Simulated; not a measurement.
# Sc2S6P2, r2SCAN: a self-consistent calculation at fixed positions

Program: an electronic-structure code (development build), plane waves with its own PAW datasets. The cell is a known structure type with other elements put in, at an estimated volume. It was generated, and needn't be a real material.

## Input

Lengths are in Å, energies in eV and positions fractional. Keys for the starting density, mixing and convergence are left out.

```yaml
crystal:
  lattice:
    - [6.181579, 0.0, 0.0]
    - [3.090789, -5.358063, 0.0]
    - [2.066795, 0.0, -6.693263]
  atoms:
    - { symbol: Sc, position: [0.333, 0.334, 0.0] }
    - { symbol: Sc, position: [0.667, 0.666, 0.0] }
    - { symbol: S, position: [0.751, 0.0, 0.753] }
    - { symbol: S, position: [0.249, 0.0, 0.247] }
    - { symbol: P, position: [0.057, 0.0, 0.829] }
    - { symbol: P, position: [0.943, 0.0, 0.171] }
    - { symbol: S, position: [0.414, 0.668, 0.752] }
    - { symbol: S, position: [0.918, 0.668, 0.248] }
    - { symbol: S, position: [0.586, 0.332, 0.248] }
    - { symbol: S, position: [0.082, 0.332, 0.752] }
kpoints:
  mp_grid: { grid: [4, 4, 3], shift: [0.0, 0.0, 0.0] }
magnetization:
  spin_polarized: false
scf:
  occupations: { method: tetrahedron }
  lower_state_search: "off"
hamiltonian:
  pseudopotentials: { kind: paw }
  xc: r2scan
basis:
  ecutwfc: 500
```

## Result

- Free energy: -11244.9352 eV per cell, -1124.4935 eV per atom (its zero depends on the PAW datasets)
- Valence electrons: 68
- k-points at the start of the run: 17
- Spin: not polarised

Electrons near each atom are the smooth valence density's integral over a sphere (radii in Å: Sc 1.40, S 1.32, P 1.39). The spheres may overlap, only waves up to 11 Å⁻¹ are summed, and the values aren't ionic charges.

| Atom | Electrons |
|---|---|
| Sc 1 | 9.52 |
| Sc 2 | 9.52 |
| S 3 | 5.43 |
| S 4 | 5.43 |
| P 5 | 5.11 |
| P 6 | 5.11 |
| S 7 | 5.42 |
| S 8 | 5.42 |
| S 9 | 5.42 |
| S 10 | 5.42 |

Long-wave Fourier components of the smooth valence density, as its integral over the cell times exp(-iG·r), in electrons:

| h k l | d, Å | Re | Im |
|---|---|---|---|
| 0 0 1 | 6.693 | 23.1 | 0.00 |
| 0 1 0 | 5.358 | -1.86 | 0.00 |
| 1 1 0 | 5.173 | -2.20 | 0.00 |
| 1 0 0 | 5.173 | -2.20 | 0.00 |
| 1 1 1 | 4.726 | -3.54 | 0.00 |
| 1 0 1 | 4.726 | -3.54 | 0.00 |
| 0 1 1 | 4.183 | -5.22 | 0.00 |
| 0 1 -1 | 4.183 | -5.22 | 0.00 |
| 1 0 -1 | 3.661 | -6.62 | 0.00 |
| 1 1 -1 | 3.661 | -6.62 | 0.00 |
| 0 0 2 | 3.347 | -6.69 | 0.00 |
| 1 0 2 | 3.214 | -7.59 | 0.00 |
| 1 1 2 | 3.214 | -7.59 | 0.00 |
| 1 2 0 | 3.057 | 15.8 | 0.00 |

This state isn't known to be the ground state.
